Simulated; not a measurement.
# Sb4FeS7, r2SCAN: a self-consistent calculation at fixed positions

Program: an electronic-structure code (development build), plane waves with its own PAW datasets. The cell is a known structure type with other elements put in, at an estimated volume. It was generated, and needn't be a real material.

## Input

Lengths are in Å, energies in eV and positions fractional. Keys for the starting density, mixing and convergence are left out.

```yaml
crystal:
  lattice:
    - [0.0, 3.913901, 0.0]
    - [6.29395, -1.956951, 0.0]
    - [2.895835, 0.0, -11.294909]
  atoms:
    - { symbol: Sb, position: [0.12117, 0.24234, 0.07517] }
    - { symbol: Sb, position: [0.87883, 0.75766, 0.92483] }
    - { symbol: Sb, position: [0.32044, 0.64088, 0.33851] }
    - { symbol: Sb, position: [0.67956, 0.35912, 0.66149] }
    - { symbol: Fe, position: [0.0, 0.0, 0.5] }
    - { symbol: S, position: [0.9703, 0.9406, 0.3067] }
    - { symbol: S, position: [0.0297, 0.0594, 0.6933] }
    - { symbol: S, position: [0.2552, 0.5104, 0.8564] }
    - { symbol: S, position: [0.7448, 0.4896, 0.1436] }
    - { symbol: S, position: [0.3536, 0.7072, 0.5475] }
    - { symbol: S, position: [0.6464, 0.2928, 0.4525] }
    - { symbol: S, position: [0.5, 0.0, 0.0] }
kpoints:
  mp_grid: { grid: [5, 3, 2], shift: [0.5, 0.0, 0.0] }
magnetization:
  spin_polarized: false
scf:
  occupations: { method: fermi_dirac }
  lower_state_search: "off"
hamiltonian:
  pseudopotentials: { kind: paw }
  xc: r2scan
basis:
  ecutwfc: 500
```

## Result

- Free energy: -36825.0623 eV per cell, -3068.7552 eV per atom (its zero depends on the PAW datasets)
- Energy extrapolated to zero smearing: -36825.0552 eV per cell
- Valence electrons: 118
- k-points at the start of the run: 16
- Spin: not polarised

Electrons near each atom are the smooth valence density's integral over a sphere (radii in Å: Sb 1.40, Fe 1.40, S 1.32). The spheres may overlap, only waves up to 11 Å⁻¹ are summed, and the values aren't ionic charges.

| Atom | Electrons |
|---|---|
| Sb 1 | 12.84 |
| Sb 2 | 12.84 |
| Sb 3 | 12.83 |
| Sb 4 | 12.83 |
| Fe 5 | 15.32 |
| S 6 | 5.29 |
| S 7 | 5.29 |
| S 8 | 5.24 |
| S 9 | 5.24 |
| S 10 | 5.25 |
| S 11 | 5.25 |
| S 12 | 5.29 |

Long-wave Fourier components of the smooth valence density, as its integral over the cell times exp(-iG·r), in electrons:

| h k l | d, Å | Re | Im |
|---|---|---|---|
| 0 0 1 | 11.295 | -7.26 | 0.00 |
| 0 1 0 | 6.097 | 1.32 | 0.00 |
| 0 1 1 | 6.027 | -1.58 | 0.00 |
| 0 0 2 | 5.647 | 21.1 | 0.00 |
| 0 1 -1 | 4.882 | -11.5 | 0.00 |
| 0 1 2 | 4.777 | -13.5 | 0.00 |
| 0 0 3 | 3.765 | 9.71 | 0.00 |
| 1 0 0 | 3.727 | 17.6 | 0.00 |
| 1 -1 0 | 3.727 | 17.6 | 0.00 |
| 0 1 -2 | 3.709 | 46.6 | 0.00 |
| 0 1 3 | 3.632 | -33.5 | 0.00 |
| 1 0 1 | 3.622 | -10.6 | 0.00 |
| 1 -1 -1 | 3.622 | -10.6 | 0.00 |
| 1 -1 1 | 3.462 | 16.2 | 0.00 |

This state isn't known to be the ground state.
